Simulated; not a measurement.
# Cd2Cl2S2H2, r2SCAN: a self-consistent calculation at fixed positions

Program: an electronic-structure code (development build), plane waves with its own PAW datasets. The cell is a known structure type with other elements put in, at an estimated volume. It was generated, and needn't be a real material.

## Input

Lengths are in Å, energies in eV and positions fractional. Keys for the starting density, mixing and convergence are left out.

```yaml
crystal:
  lattice:
    - [1.970065, 3.412249, 0.0]
    - [-1.970065, 3.412249, 0.0]
    - [0.0, 0.0, 11.056046]
  atoms:
    - { symbol: Cd, position: [0.3333, 0.3334, 0.0] }
    - { symbol: Cd, position: [0.6666, 0.6667, 0.5] }
    - { symbol: Cl, position: [0.3333, 0.3334, 0.337] }
    - { symbol: Cl, position: [0.6666, 0.6667, 0.837] }
    - { symbol: S, position: [0.0, 0.0, 0.1] }
    - { symbol: S, position: [0.0, 0.0, 0.6] }
    - { symbol: H, position: [0.0, 0.0, 0.0] }
    - { symbol: H, position: [0.0, 0.0, 0.5] }
kpoints:
  mp_grid: { grid: [5, 5, 2], shift: [0.0, 0.0, 0.0] }
magnetization:
  spin_polarized: false
scf:
  occupations: { method: fermi_dirac }
  lower_state_search: "off"
hamiltonian:
  pseudopotentials: { kind: paw }
  xc: r2scan
basis:
  ecutwfc: 500
```

## Result

- Free energy: -20548.8735 eV per cell, -2568.6092 eV per atom (its zero depends on the PAW datasets)
- Energy extrapolated to zero smearing: -20548.8735 eV per cell
- Valence electrons: 68
- k-points at the start of the run: 18
- Spin: not polarised

Electrons near each atom are the smooth valence density's integral over a sphere (radii in Å: Cd 1.40, Cl 1.28, S 1.32, H 0.66). The spheres may overlap, only waves up to 11 Å⁻¹ are summed, and the values aren't ionic charges.

| Atom | Electrons |
|---|---|
| Cd 1 | 18.66 |
| Cd 2 | 18.66 |
| Cl 3 | 6.18 |
| Cl 4 | 6.18 |
| S 5 | 5.84 |
| S 6 | 5.84 |
| H 7 | 1.09 |
| H 8 | 1.09 |

Long-wave Fourier components of the smooth valence density, as its integral over the cell times exp(-iG·r), in electrons:

| h k l | d, Å | Re | Im |
|---|---|---|---|
| 0 0 2 | 5.528 | 34.0 | 1.24 |
| 1 0 0 | 3.412 | -11.0 | -0.01 |
| 0 1 0 | 3.412 | -11.0 | 0.01 |
| 1 1 0 | 3.412 | -10.9 | 0.00 |
| 1 0 1 | 3.260 | -5.82 | -20.9 |
| 1 0 -1 | 3.260 | 5.83 | -20.9 |
| 0 1 1 | 3.260 | -5.83 | -20.9 |
| 0 1 -1 | 3.260 | 5.82 | -20.9 |
| 1 1 1 | 3.260 | 5.82 | 20.9 |
| 1 1 -1 | 3.260 | -5.82 | 20.9 |
| 1 0 2 | 2.904 | -8.69 | -7.69 |
| 1 0 -2 | 2.904 | -8.69 | 7.69 |
| 0 1 2 | 2.904 | -8.69 | -7.69 |
| 0 1 -2 | 2.904 | -8.69 | 7.69 |

This state isn't known to be the ground state.
